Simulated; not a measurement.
# Si3SbHo2, a composed functional: a self-consistent calculation at fixed positions

Program: an electronic-structure code (development build), plane waves with its own PAW datasets. The cell is a crystal's, with a point defect. It was generated, and needn't be a real material.

## Input

Lengths are in Å, energies in eV and positions fractional. Keys for the starting density, mixing and convergence are left out.

```yaml
crystal:
  lattice:
    - [5.86259, 3.310282, -0.036567]
    - [-2.006878, 3.401529, 0.039327]
    - [-0.040841, 0.025294, 4.170329]
  atoms:
    - { symbol: Si, position: [0.151962, 0.516759, 0.473082] }
    - { symbol: Si, position: [0.683079, 0.999307, 0.489635] }
    - { symbol: Si, position: [0.336788, 0.987244, 0.468196] }
    - { symbol: Sb, position: [0.825986, 0.461515, 0.555796] }
    - { symbol: Ho, position: [0.985256, 0.981258, 0.02647] }
    - { symbol: Ho, position: [0.503768, 0.528814, 0.027779] }
kpoints:
  mp_grid: { grid: [3, 5, 4], shift: [0.0, 0.5, 0.5] }
magnetization:
  spin_polarized: false
scf:
  occupations: { method: fermi_dirac, width: 0.0654 }
  lower_state_search: standard
hamiltonian:
  pseudopotentials: { kind: paw }
  xc: { exchange: r2scan, correlation: pbesol }
basis:
  ecutwfc: 500
```

## Result

- Free energy: -31109.4152 eV per cell, -5184.9025 eV per atom (its zero depends on the PAW datasets)
- Energy extrapolated to zero smearing: -31109.2312 eV per cell
- Valence electrons: 69
- k-points at the start of the run: 30
- Spin: not polarised

Electrons near each atom are the smooth valence density's integral over a sphere (radii in Å: Si 1.40, Sb 1.40, Ho 1.40). The spheres may overlap, only waves up to 11 Å⁻¹ are summed, and the values aren't ionic charges.

| Atom | Electrons |
|---|---|
| Si 1 | 3.94 |
| Si 2 | 4.34 |
| Si 3 | 3.71 |
| Sb 4 | 14.05 |
| Ho 5 | 19.13 |
| Ho 6 | 19.04 |

Long-wave Fourier components of the smooth valence density, as its integral over the cell times exp(-iG·r), in electrons:

| h k l | d, Å | Re | Im |
|---|---|---|---|
| 1 0 0 | 6.731 | 4.90 | 11.6 |
| 0 0 1 | 4.170 | 15.5 | -2.68 |
| 0 1 0 | 3.948 | -8.24 | 2.57 |
| 1 0 -1 | 3.562 | -0.59 | -7.30 |
| 1 0 1 | 3.528 | -7.00 | -3.73 |
| 1 -1 0 | 3.434 | 20.2 | -4.08 |
| 1 1 0 | 3.378 | 24.3 | -8.02 |
| 2 0 0 | 3.365 | 21.1 | 8.72 |
| 0 1 1 | 2.896 | 8.49 | 2.73 |
| 0 1 -1 | 2.839 | 5.54 | 8.42 |
| 1 -1 -1 | 2.681 | 28.3 | 12.5 |
| 1 1 1 | 2.640 | 29.1 | 2.07 |
| 2 0 -1 | 2.632 | 31.3 | 1.75 |
| 1 -1 1 | 2.622 | 32.4 | 0.82 |

This state isn't known to be the ground state.
